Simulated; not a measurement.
# Mo4B2, a composed functional: a self-consistent calculation at fixed positions

Program: an electronic-structure code (development build), plane waves with its own PAW datasets. The cell is strained, with displaced atoms. It was generated, and needn't be a real material.

## Input

Lengths are in Å, energies in eV and positions fractional. Keys for the starting density, mixing and convergence are left out.

```yaml
crystal:
  lattice:
    - [-2.75865, 2.907893, 2.420932]
    - [2.815053, -2.799406, 2.359969]
    - [2.752467, 2.793224, -2.293948]
  atoms:
    - { symbol: Mo, position: [0.649683, 0.136391, 0.825071] }
    - { symbol: Mo, position: [0.219868, 0.389675, 0.539936] }
    - { symbol: Mo, position: [0.253356, 0.776492, 0.11774] }
    - { symbol: Mo, position: [0.920013, 0.713055, 0.552148] }
    - { symbol: B, position: [0.250105, 0.246854, 0.020932] }
    - { symbol: B, position: [0.719648, 0.745805, 0.970725] }
kpoints:
  mp_grid: { grid: [5, 5, 5], shift: [0.5, 0.5, 0.0] }
magnetization:
  spin_polarized: false
scf:
  occupations: { method: fermi_dirac }
  lower_state_search: "off"
hamiltonian:
  pseudopotentials: { kind: paw }
  xc: { exchange: slater, correlation: lda }
basis:
  ecutwfc: 420
```

## Result

- Free energy: -19670.6708 eV per cell, -3278.4451 eV per atom (its zero depends on the PAW datasets)
- Energy extrapolated to zero smearing: -19670.6006 eV per cell
- Valence electrons: 62
- k-points at the start of the run: 63
- Spin: not polarised

Electrons near each atom are the smooth valence density's integral over a sphere (radii in Å: Mo 1.40, B 1.15). The spheres may overlap, only waves up to 11 Å⁻¹ are summed, and the values aren't ionic charges.

| Atom | Electrons |
|---|---|
| Mo 1 | 12.95 |
| Mo 2 | 13.07 |
| Mo 3 | 13.08 |
| Mo 4 | 13.06 |
| B 5 | 2.95 |
| B 6 | 3.04 |

Long-wave Fourier components of the smooth valence density, as the integral over the cell of the density times exp(-iG·r), in electrons:

| h k l | d, Å | Re | Im |
|---|---|---|---|
| 1 -1 0 | 3.987 | -8.38 | -1.20 |
| 0 0 1 | 3.975 | -3.29 | 7.90 |
| 1 0 0 | 3.744 | 3.95 | -6.62 |
| 0 1 0 | 3.668 | -1.68 | 5.28 |
| 1 0 -1 | 3.583 | 0.31 | 2.82 |
| 0 1 -1 | 3.582 | 2.42 | -1.11 |
| 1 -1 1 | 2.848 | -12.1 | 0.14 |
| 1 -1 -1 | 2.783 | -10.6 | 0.14 |
| 1 1 -1 | 2.388 | 19.0 | -1.02 |
| 1 0 1 | 2.286 | -14.5 | -0.33 |
| 2 -1 0 | 2.269 | 10.6 | -4.84 |
| 0 1 1 | 2.252 | 13.2 | 1.51 |
| 1 -2 0 | 2.219 | -15.1 | -0.80 |
| 2 -1 -1 | 2.216 | -16.4 | 1.61 |

This state isn't known to be the ground state.
